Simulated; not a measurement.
# AgPd, r2SCAN: a self-consistent calculation at fixed positions

Program: an electronic-structure code (development build), plane waves with its own PAW datasets. The cell is a known structure type with other elements put in, at an estimated volume. It was generated, and needn't be a real material.

## Input

Lengths are in Å, energies in eV and positions fractional. Keys for the starting density, mixing and convergence are left out.

```yaml
crystal:
  lattice:
    - [0.0, 3.041338, 3.041338]
    - [3.041338, 0.0, 3.041338]
    - [3.041338, 3.041338, 0.0]
  atoms:
    - { symbol: Ag, position: [0.25, 0.25, 0.25] }
    - { symbol: Pd, position: [0.0, 0.0, 0.0] }
kpoints:
  mp_grid: { grid: [5, 5, 5], shift: [0.0, 0.0, 0.0] }
magnetization:
  spin_polarized: false
scf:
  occupations: { method: gaussian, width: 0.0171 }
  lower_state_search: "off"
hamiltonian:
  pseudopotentials: { kind: paw }
  xc: r2scan
basis:
  ecutwfc: 500
```

## Result

- Free energy: -14587.5220 eV per cell, -7293.7610 eV per atom (its zero depends on the PAW datasets)
- Energy extrapolated to zero smearing: -14587.5218 eV per cell
- Valence electrons: 37
- k-points at the start of the run: 10
- Spin: not polarised

Electrons near each atom are the smooth valence density's integral over a sphere (radii in Å: Ag 1.40, Pd 1.40). The spheres may overlap, only waves up to 11 Å⁻¹ are summed, and the values aren't ionic charges.

| Atom | Electrons |
|---|---|
| Ag 1 | 18.03 |
| Pd 2 | 17.16 |

Long-wave Fourier components of the smooth valence density, as the integral over the cell of the density times exp(-iG·r), in electrons:

| h k l | d, Å | Re | Im |
|---|---|---|---|
| 0 0 1 | 3.512 | 13.0 | -14.0 |
| 0 1 0 | 3.512 | 13.0 | -14.0 |
| 1 0 0 | 3.512 | 13.0 | -14.0 |
| 1 1 1 | 3.512 | 13.0 | 14.0 |
| 0 1 1 | 3.041 | -0.94 | 0.00 |
| 1 0 1 | 3.041 | -0.94 | 0.00 |
| 1 1 0 | 3.041 | -0.94 | 0.00 |
| 0 1 -1 | 2.151 | 17.6 | 0.00 |
| 1 0 -1 | 2.151 | 17.6 | 0.00 |
| 1 1 2 | 2.151 | 17.6 | 0.00 |
| 1 2 1 | 2.151 | 17.6 | 0.00 |
| 1 -1 0 | 2.151 | 17.6 | 0.00 |
| 2 1 1 | 2.151 | 17.6 | 0.00 |
| 0 1 2 | 1.834 | 6.49 | 7.38 |

This state isn't known to be the ground state.
